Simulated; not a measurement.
# In2Nb2O8, r2SCAN: a self-consistent calculation at fixed positions

Program: an electronic-structure code (development build), plane waves with its own PAW datasets. The cell is disordered. It was generated, and needn't be a real material.

## Input

Lengths are in Å, energies in eV and positions fractional. Keys for the starting density, mixing and convergence are left out.

```yaml
crystal:
  lattice:
    - [5.394471, 0.736153, 0.165116]
    - [-1.33542, 5.173818, -0.386135]
    - [-0.236438, 0.362474, 5.501914]
  atoms:
    - { symbol: In, position: [0.587288, 0.435625, 0.181714] }
    - { symbol: In, position: [0.813128, 0.253637, 0.759038] }
    - { symbol: Nb, position: [0.461846, 0.872246, 0.489494] }
    - { symbol: Nb, position: [0.028641, 0.781433, 0.879577] }
    - { symbol: O, position: [0.000237, 0.846587, 0.329782] }
    - { symbol: O, position: [0.814155, 0.607398, 0.509629] }
    - { symbol: O, position: [0.48938, 0.820284, 0.963925] }
    - { symbol: O, position: [0.349876, 0.482947, 0.820828] }
    - { symbol: O, position: [0.314163, 0.076297, 0.116311] }
    - { symbol: O, position: [0.800027, 0.046963, 0.161054] }
    - { symbol: O, position: [0.115189, 0.386624, 0.092656] }
    - { symbol: O, position: [0.024788, 0.187648, 0.392413] }
kpoints:
  mp_grid: { grid: [4, 4, 3], shift: [0.5, 0.0, 0.0] }
magnetization:
  spin_polarized: false
scf:
  occupations: { method: fermi_dirac, width: 0.0266 }
  lower_state_search: "off"
hamiltonian:
  pseudopotentials: { kind: paw }
  xc: r2scan
basis:
  ecutwfc: 500
```

## Result

- Free energy: -24873.1063 eV per cell, -2072.7589 eV per atom (its zero depends on the PAW datasets)
- Energy extrapolated to zero smearing: -24873.0993 eV per cell
- Valence electrons: 100
- k-points at the start of the run: 24
- Spin: not polarised

Electrons near each atom are the smooth valence density's integral over a sphere (radii in Å: In 1.40, Nb 1.40, O 0.95). The spheres may overlap, only waves up to 11 Å⁻¹ are summed, and the values aren't ionic charges.

| Atom | Electrons |
|---|---|
| In 1 | 11.30 |
| In 2 | 11.42 |
| Nb 3 | 10.73 |
| Nb 4 | 10.78 |
| O 5 | 5.38 |
| O 6 | 5.51 |
| O 7 | 5.39 |
| O 8 | 5.40 |
| O 9 | 5.44 |
| O 10 | 5.45 |
| O 11 | 5.36 |
| O 12 | 5.35 |

Long-wave Fourier components of the smooth valence density, as its integral over the cell times exp(-iG·r), in electrons:

| h k l | d, Å | Re | Im |
|---|---|---|---|
| 0 0 1 | 5.519 | 9.19 | -5.61 |
| 1 0 0 | 5.409 | 3.08 | 6.91 |
| 0 1 0 | 5.319 | 2.72 | 1.91 |
| 1 -1 0 | 4.040 | -2.89 | 0.32 |
| 1 0 -1 | 3.869 | 0.34 | -9.84 |
| 1 0 1 | 3.857 | -1.76 | -2.80 |
| 0 1 1 | 3.834 | -8.22 | -9.12 |
| 0 1 -1 | 3.826 | -0.49 | 0.02 |
| 1 1 0 | 3.586 | 9.71 | -6.55 |
| 1 -1 -1 | 3.265 | 7.14 | 12.2 |
| 1 -1 1 | 3.254 | -2.59 | -12.8 |
| 1 1 -1 | 3.008 | 8.23 | 7.61 |
| 1 1 1 | 3.006 | 1.67 | 14.0 |
| 0 0 2 | 2.759 | -0.88 | 2.54 |

This state isn't known to be the ground state.
